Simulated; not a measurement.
# Rb2Al2F8, r2SCAN: a self-consistent calculation at fixed positions

Program: an electronic-structure code (development build), plane waves with its own PAW datasets. The cell is a slab in vacuum. It was generated, and needn't be a real material.

## Input

Lengths are in Å, energies in eV and positions fractional. Keys for the starting density, mixing and convergence are left out.

```yaml
crystal:
  lattice:
    - [5.029304, 0.0, 0.0]
    - [-0.276741, 4.908313, 0.0]
    - [0.0, 0.0, 21.92790768]
  atoms:
    - { symbol: Rb, position: [0.026213, 0.488742, 0.39465414] }
    - { symbol: Rb, position: [0.490733, 0.993493, 0.38763388] }
    - { symbol: Al, position: [0.976401, 0.947476, 0.53007917] }
    - { symbol: Al, position: [0.497809, 0.456157, 0.52822874] }
    - { symbol: F, position: [0.225922, 0.672904, 0.53223857] }
    - { symbol: F, position: [0.265687, 0.186395, 0.53386134] }
    - { symbol: F, position: [0.752728, 0.222403, 0.53328202] }
    - { symbol: F, position: [0.715512, 0.734136, 0.52589046] }
    - { symbol: F, position: [0.024659, 0.947084, 0.6072234] }
    - { symbol: F, position: [0.516969, 0.463152, 0.45495205] }
    - { symbol: F, position: [0.005909, 0.974822, 0.45286786] }
    - { symbol: F, position: [0.502296, 0.459003, 0.61236612] }
kpoints:
  mp_grid: { grid: [4, 4, 1], shift: [0.5, 0.0, 0.0] }
magnetization:
  spin_polarized: false
scf:
  occupations: { method: fermi_dirac }
  lower_state_search: "off"
hamiltonian:
  pseudopotentials: { kind: paw }
  xc: r2scan
efield:
  axis: 3
  dipole_correction: true
basis:
  ecutwfc: 500
```

## Result

- Free energy: -14126.5437 eV per cell, -1177.2120 eV per atom (its zero depends on the PAW datasets)
- Energy extrapolated to zero smearing: -14126.4244 eV per cell
- Valence electrons: 80
- k-points at the start of the run: 8
- Spin: not polarised

Electrons near each atom are the smooth valence density's integral over a sphere (radii in Å: Rb 1.40, Al 1.40, F 0.96). The spheres may overlap, only waves up to 11 Å⁻¹ are summed, and the values aren't ionic charges.

| Atom | Electrons |
|---|---|
| Rb 1 | 7.47 |
| Rb 2 | 7.46 |
| Al 3 | 5.79 |
| Al 4 | 6.22 |
| F 5 | 6.84 |
| F 6 | 6.88 |
| F 7 | 6.87 |
| F 8 | 6.95 |
| F 9 | 6.71 |
| F 10 | 6.87 |
| F 11 | 6.83 |
| F 12 | 6.62 |

Long-wave Fourier components of the smooth valence density, as its integral over the cell times exp(-iG·r), in electrons:

| h k l | d, Å | Re | Im |
|---|---|---|---|
| 0 0 1 | 21.928 | -70.7 | 0.57 |
| 0 0 2 | 10.964 | 47.7 | -2.56 |
| 0 0 3 | 7.309 | -21.3 | 5.51 |
| 0 0 4 | 5.482 | 1.72 | -8.00 |
| 1 0 0 | 5.021 | -1.04 | -1.81 |
| 0 1 0 | 4.908 | -0.08 | -0.32 |
| 1 0 1 | 4.895 | 0.79 | 1.10 |
| 1 0 -1 | 4.895 | 0.66 | 1.42 |
| 0 1 1 | 4.790 | 0.03 | -0.21 |
| 0 1 -1 | 4.790 | 0.23 | 0.75 |
| 1 0 2 | 4.565 | -0.35 | 0.49 |
| 1 0 -2 | 4.565 | 0.18 | -0.24 |
| 0 1 2 | 4.480 | -0.13 | 0.23 |
| 0 1 -2 | 4.480 | -0.39 | -0.50 |

This state isn't known to be the ground state.
